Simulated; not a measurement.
# Cu2Ga2Te4, a composed functional: a self-consistent calculation at fixed positions

Program: an electronic-structure code (development build), plane waves with its own PAW datasets. The cell is a known structure type with other elements put in, at an estimated volume. It was generated, and needn't be a real material.

## Input

Lengths are in Å, energies in eV and positions fractional. Keys for the starting density, mixing and convergence are left out.

```yaml
crystal:
  lattice:
    - [0.0, 5.922621, 0.0]
    - [5.922621, 0.0, 0.0]
    - [2.96131, 2.96131, -5.81079]
  atoms:
    - { symbol: Cu, position: [0.0, 0.0, 0.0] }
    - { symbol: Cu, position: [0.75, 0.25, 0.5] }
    - { symbol: Ga, position: [0.5, 0.5, 0.0] }
    - { symbol: Ga, position: [0.25, 0.75, 0.5] }
    - { symbol: Te, position: [0.375, 0.37562, 0.75] }
    - { symbol: Te, position: [0.62438, 0.125, 0.25] }
    - { symbol: Te, position: [0.875, 0.87438, 0.75] }
    - { symbol: Te, position: [0.12562, 0.625, 0.25] }
kpoints:
  mp_grid: { grid: [4, 4, 3], shift: [0.0, 0.0, 0.5] }
magnetization:
  spin_polarized: false
scf:
  occupations: { method: methfessel_paxton, width: 0.0324 }
  lower_state_search: "off"
hamiltonian:
  pseudopotentials: { kind: paw }
  xc:
    exchange: { pbe: { weight: 1.0, kappa: 1.069, mu: 0.1743 } }
    correlation: { pbe: { weight: 1.0, beta: 0.031 } }
basis:
  ecutwfc: 420
```

## Result

- Free energy: -48634.4238 eV per cell, -6079.3030 eV per atom (its zero depends on the PAW datasets)
- Energy extrapolated to zero smearing: -48634.4238 eV per cell
- Valence electrons: 128
- k-points at the start of the run: 17
- Spin: not polarised

Electrons near each atom are the smooth valence density's integral over a sphere (radii in Å: Cu 1.40, Ga 1.40, Te 1.40). The spheres may overlap, only waves up to 11 Å⁻¹ are summed, and the values aren't ionic charges.

| Atom | Electrons |
|---|---|
| Cu 1 | 18.66 |
| Cu 2 | 18.66 |
| Ga 3 | 12.26 |
| Ga 4 | 12.26 |
| Te 5 | 14.38 |
| Te 6 | 14.38 |
| Te 7 | 14.38 |
| Te 8 | 14.38 |

Long-wave Fourier components of the smooth valence density, as its integral over the cell times exp(-iG·r), in electrons:

| h k l | d, Å | Re | Im |
|---|---|---|---|
| 0 1 0 | 5.277 | 5.97 | -5.97 |
| 1 0 0 | 5.277 | 5.97 | 5.97 |
| 0 1 1 | 5.277 | 5.97 | 5.97 |
| 1 0 1 | 5.277 | 5.97 | -5.97 |
| 1 1 0 | 3.397 | 50.0 | 41.6 |
| 1 1 2 | 3.397 | 50.0 | -41.6 |
| 1 -1 1 | 3.397 | 50.0 | 41.6 |
| 1 -1 -1 | 3.397 | 50.0 | -41.6 |
| 0 1 -1 | 3.242 | 5.76 | 5.76 |
| 1 0 -1 | 3.242 | 5.76 | -5.76 |
| 0 1 2 | 3.242 | 5.76 | -5.76 |
| 1 0 2 | 3.242 | 5.76 | 5.76 |
| 0 2 1 | 2.961 | 9.79 | 0.00 |
| 2 0 1 | 2.961 | 9.79 | 0.00 |

This state isn't known to be the ground state.
